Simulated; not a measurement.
# Ag12B4O12, PBE: a self-consistent calculation at fixed positions

Program: an electronic-structure code (development build), plane waves with its own PAW datasets. The cell is a slab in vacuum. It was generated, and needn't be a real material.

## Input

Lengths are in Å, energies in eV and positions fractional. Keys for the starting density, mixing and convergence are left out.

```yaml
crystal:
  lattice:
    - [5.656661, 0.0, 0.0]
    - [-2.571647, 5.509169, 0.0]
    - [0.0, 0.0, 28.66272106]
  atoms:
    - { symbol: Ag, position: [0.636467, 0.638966, 0.3536781] }
    - { symbol: Ag, position: [0.82302, 0.838383, 0.46430171] }
    - { symbol: Ag, position: [0.004577, 0.021865, 0.57758678] }
    - { symbol: Ag, position: [0.197538, 0.216115, 0.68858815] }
    - { symbol: Ag, position: [0.531159, 0.038494, 0.29655245] }
    - { symbol: Ag, position: [0.7285, 0.232917, 0.40966876] }
    - { symbol: Ag, position: [0.917364, 0.425966, 0.52078663] }
    - { symbol: Ag, position: [0.108699, 0.625562, 0.63106675] }
    - { symbol: Ag, position: [0.033832, 0.529841, 0.29746044] }
    - { symbol: Ag, position: [0.228916, 0.739325, 0.40921391] }
    - { symbol: Ag, position: [0.423799, 0.937317, 0.51979641] }
    - { symbol: Ag, position: [0.610059, 0.134893, 0.63113357] }
    - { symbol: B, position: [0.132257, 0.1335, 0.35406528] }
    - { symbol: B, position: [0.328398, 0.33429, 0.46618452] }
    - { symbol: B, position: [0.507384, 0.529038, 0.57738719] }
    - { symbol: B, position: [0.703949, 0.71878, 0.68637727] }
    - { symbol: O, position: [0.992725, 0.273086, 0.35358216] }
    - { symbol: O, position: [0.17858, 0.462339, 0.46639181] }
    - { symbol: O, position: [0.374888, 0.666105, 0.57693234] }
    - { symbol: O, position: [0.554202, 0.857112, 0.6876339] }
    - { symbol: O, position: [0.010992, 0.879157, 0.36902662] }
    - { symbol: O, position: [0.202748, 0.079866, 0.47887073] }
    - { symbol: O, position: [0.402357, 0.276923, 0.59187654] }
    - { symbol: O, position: [0.590987, 0.465595, 0.70344756] }
    - { symbol: O, position: [0.377978, 0.242861, 0.33962047] }
    - { symbol: O, position: [0.568733, 0.434683, 0.45024323] }
    - { symbol: O, position: [0.76244, 0.639278, 0.56177398] }
    - { symbol: O, position: [0.948157, 0.823038, 0.67259547] }
kpoints:
  mp_grid: { grid: [4, 3, 1], shift: [0.5, 0.5, 0.0] }
magnetization:
  spin_polarized: false
scf:
  occupations: { method: fermi_dirac }
  lower_state_search: "off"
hamiltonian:
  pseudopotentials: { kind: paw }
  xc: pbe
efield:
  axis: 3
  dipole_correction: true
  amplitude: -0.143
basis:
  ecutwfc: 420
```

## Result

- Free energy: -98509.3897 eV per cell, -3518.1925 eV per atom (its zero depends on the PAW datasets)
- Energy extrapolated to zero smearing: -98509.2687 eV per cell
- Valence electrons: 312
- k-points at the start of the run: 6
- Spin: not polarised

Electrons near each atom are the smooth valence density's integral over a sphere (radii in Å: Ag 1.40, B 1.15, O 0.95). The spheres may overlap, only waves up to 11 Å⁻¹ are summed, and the values aren't ionic charges.

| Atom | Electrons |
|---|---|
| Ag 1 | 18.00 |
| Ag 2 | 17.98 |
| Ag 3 | 17.96 |
| Ag 4 | 17.86 |
| Ag 5 | 17.86 |
| Ag 6 | 18.00 |
| Ag 7 | 18.00 |
| Ag 8 | 17.98 |
| Ag 9 | 17.85 |
| Ag 10 | 17.96 |
| Ag 11 | 17.94 |
| Ag 12 | 17.97 |
| B 13 | 5.17 |
| B 14 | 5.35 |
| B 15 | 5.19 |
| B 16 | 5.04 |
| O 17 | 5.81 |
| O 18 | 5.82 |
| O 19 | 5.85 |
| O 20 | 5.65 |
| O 21 | 5.76 |
| O 22 | 5.77 |
| O 23 | 5.77 |
| O 24 | 5.63 |
| O 25 | 5.84 |
| O 26 | 5.87 |
| O 27 | 5.80 |
| O 28 | 5.84 |

Long-wave Fourier components of the smooth valence density, as its integral over the cell times exp(-iG·r), in electrons:

| h k l | d, Å | Re | Im |
|---|---|---|---|
| 0 0 1 | 28.663 | -219 | -8.87 |
| 0 0 2 | 14.331 | 37.2 | 2.89 |
| 0 0 3 | 9.554 | 63.5 | 7.96 |
| 0 0 4 | 7.166 | -34.3 | -5.35 |
| 0 0 5 | 5.732 | -27.0 | -7.10 |
| 0 1 0 | 5.509 | 7.07 | 3.13 |
| 0 1 1 | 5.410 | 2.05 | 3.39 |
| 0 1 -1 | 5.410 | -17.0 | -18.2 |
| 0 1 2 | 5.142 | -2.70 | -1.22 |
| 0 1 -2 | 5.142 | 17.8 | 27.5 |
| 1 0 0 | 5.126 | 8.75 | 3.40 |
| 1 0 1 | 5.046 | 3.48 | -1.42 |
| 1 0 -1 | 5.046 | -25.2 | -9.67 |
| 1 -1 0 | 4.936 | -31.3 | -12.4 |

This state isn't known to be the ground state.
